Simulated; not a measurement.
# Cd2Ti2O6, r2SCAN +U: a self-consistent calculation at fixed positions

Program: an electronic-structure code (development build), plane waves with its own PAW datasets. The cell is a slab in vacuum. It was generated, and needn't be a real material.

## Input

Lengths are in Å, energies in eV and positions fractional. Keys for the starting density, mixing and convergence are left out.

```yaml
crystal:
  lattice:
    - [5.239097, 0.0, 0.0]
    - [-0.007929, -5.791406, 0.0]
    - [0.0, 0.0, 19.31231372]
  atoms:
    - { symbol: Cd, position: [0.500645, 0.161319, 0.46312663], spin: 0.0 }
    - { symbol: Cd, position: [0.009497, 0.246727, 0.5343543], spin: 0.0 }
    - { symbol: Ti, position: [0.494479, 0.75249, 0.53628768], spin: 1.0 }
    - { symbol: Ti, position: [0.006808, 0.6699, 0.4622592], spin: 1.0 }
    - { symbol: O, position: [0.638853, 0.848455, 0.4401337], spin: 0.0 }
    - { symbol: O, position: [0.642868, 0.087081, 0.54992676], spin: 0.0 }
    - { symbol: O, position: [0.215996, 0.958618, 0.49327561], spin: 0.0 }
    - { symbol: O, position: [0.860546, 0.55921, 0.55986631], spin: 0.0 }
    - { symbol: O, position: [0.847539, 0.326263, 0.44516031], spin: 0.0 }
    - { symbol: O, position: [0.288799, 0.427086, 0.49511507], spin: 0.0 }
kpoints:
  mp_grid: { grid: [4, 3, 1], shift: [0.5, 0.0, 0.0] }
magnetization:
  spin_polarized: true
scf:
  occupations: { method: fermi_dirac }
hamiltonian:
  pseudopotentials: { kind: paw }
  xc: r2scan
  hubbard:
    projectors: all-electron-ortho-atomic
    sites: [{ species: Ti, l: d, u_eff: 6.8 }]
efield:
  axis: 3
  dipole_correction: true
basis:
  ecutwfc: 500
```

## Result

- Free energy: -24943.6830 eV per cell, -2494.3683 eV per atom (its zero depends on the PAW datasets)
- Energy extrapolated to zero smearing: -24943.6341 eV per cell
- Valence electrons: 100
- k-points at the start of the run: 6
- Spin: collinear
- Total spin moment of the cell: about 0.0 μB

Electrons near each atom are the smooth valence density's integral over a sphere (radii in Å: Cd 1.40, Ti 1.40, O 0.95). The spheres may overlap, only waves up to 11 Å⁻¹ are summed, and the values aren't ionic charges. The spin moments are the program's own, from other spheres that don't overlap.

| Atom | Electrons | Spin moment, μB |
|---|---|---|
| Cd 1 | 19.69 | -0.20 |
| Cd 2 | 19.44 | -0.09 |
| Ti 3 | 10.73 | 0.80 |
| Ti 4 | 10.70 | 0.80 |
| O 5 | 5.67 | -0.33 |
| O 6 | 5.72 | -0.39 |
| O 7 | 5.82 | -0.15 |
| O 8 | 5.64 | -0.27 |
| O 9 | 5.67 | -0.46 |
| O 10 | 5.80 | -0.18 |

Long-wave Fourier components of the smooth valence density, as its integral over the cell times exp(-iG·r), in electrons:

| h k l | d, Å | Re | Im |
|---|---|---|---|
| 0 0 1 | 19.312 | -95.8 | -1.02 |
| 0 0 2 | 9.656 | 84.0 | 1.87 |
| 0 0 3 | 6.437 | -66.7 | -2.42 |
| 0 1 0 | 5.791 | 5.64 | -16.3 |
| 0 1 1 | 5.547 | -5.24 | 14.2 |
| 0 1 -1 | 5.547 | -5.81 | 17.7 |
| 1 0 0 | 5.239 | -0.44 | 5.30 |
| 1 0 1 | 5.056 | 0.41 | -0.37 |
| 1 0 -1 | 5.056 | 0.42 | -7.92 |
| 0 1 2 | 4.967 | 4.63 | -11.5 |
| 0 1 -2 | 4.967 | 5.73 | -17.9 |
| 0 0 4 | 4.828 | 46.5 | 2.59 |
| 1 0 2 | 4.605 | -0.27 | -6.11 |
| 1 0 -2 | 4.605 | -0.41 | 8.03 |

This state isn't known to be the ground state.
